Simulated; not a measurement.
# O2Cl2V2, a composed functional +U: a self-consistent calculation at fixed positions

Program: an electronic-structure code (development build), plane waves with its own PAW datasets. The cell is a known structure type with other elements put in, at an estimated volume. It was generated, and needn't be a real material.

## Input

Lengths are in Å, energies in eV and positions fractional. Keys for the starting density, mixing and convergence are left out.

```yaml
crystal:
  lattice:
    - [3.73460275, 0.0, 0.0]
    - [0.0, 3.31537246, 0.0]
    - [0.0, 0.0, 7.93578385]
  atoms:
    - { symbol: O, position: [0.75, 0.75, 0.9446] }
    - { symbol: O, position: [0.25, 0.25, 0.0554] }
    - { symbol: Cl, position: [0.25, 0.25, 0.66804] }
    - { symbol: Cl, position: [0.75, 0.75, 0.33196] }
    - { symbol: V, position: [0.25, 0.75, 0.88068] }
    - { symbol: V, position: [0.75, 0.25, 0.11932] }
kpoints:
  mp_grid: { grid: [5, 5, 3], shift: [0.5, 0.5, 0.5] }
magnetization:
  spin_polarized: false
scf:
  occupations: { method: fermi_dirac }
  lower_state_search: "off"
hamiltonian:
  pseudopotentials: { kind: paw }
  xc: { exchange: { rpbe: 0.24, slater: 0.76 }, correlation: pbe }
  hubbard:
    projectors: all-electron-ortho-atomic
    sites: [{ species: V, l: d, u: 6.37, j: 0.81 }]
basis:
  ecutwfc: 420
```

## Result

- Free energy: -8890.3678 eV per cell, -1481.7280 eV per atom (its zero depends on the PAW datasets)
- Energy extrapolated to zero smearing: -8890.3675 eV per cell
- Valence electrons: 52
- k-points at the start of the run: 18
- Spin: not polarised

Electrons near each atom are the smooth valence density's integral over a sphere (radii in Å: O 0.95, Cl 1.28, V 1.40). The spheres may overlap, only waves up to 11 Å⁻¹ are summed, and the values aren't ionic charges.

| Atom | Electrons |
|---|---|
| O 1 | 5.73 |
| O 2 | 5.73 |
| Cl 3 | 6.24 |
| Cl 4 | 6.24 |
| V 5 | 12.54 |
| V 6 | 12.54 |

Eigenvalues of the Hubbard occupation matrices (for one spin):

- V 5 3d: 0.10 0.12 0.17 0.30 0.98
- V 6 3d: 0.10 0.12 0.17 0.30 0.98

Long-wave Fourier components of the smooth valence density, as its integral over the cell times exp(-iG·r), in electrons:

| h k l | d, Å | Re | Im |
|---|---|---|---|
| 0 0 1 | 7.936 | 22.0 | 0.00 |
| 0 0 2 | 3.968 | 4.28 | 0.00 |
| 1 0 1 | 3.379 | 16.0 | 0.00 |
| 1 0 -1 | 3.379 | -16.0 | 0.00 |
| 0 1 1 | 3.059 | -7.98 | 0.00 |
| 0 1 -1 | 3.059 | 7.98 | 0.00 |
| 1 0 2 | 2.720 | 4.94 | 0.00 |
| 1 0 -2 | 2.720 | -4.94 | 0.00 |
| 0 0 3 | 2.645 | 0.51 | 0.00 |
| 0 1 2 | 2.544 | -23.6 | 0.00 |
| 0 1 -2 | 2.544 | 23.6 | 0.00 |
| 1 1 0 | 2.479 | 1.56 | 0.00 |
| 1 -1 0 | 2.479 | -1.56 | 0.00 |
| 1 1 1 | 2.366 | 5.20 | 0.00 |

This state isn't known to be the ground state.
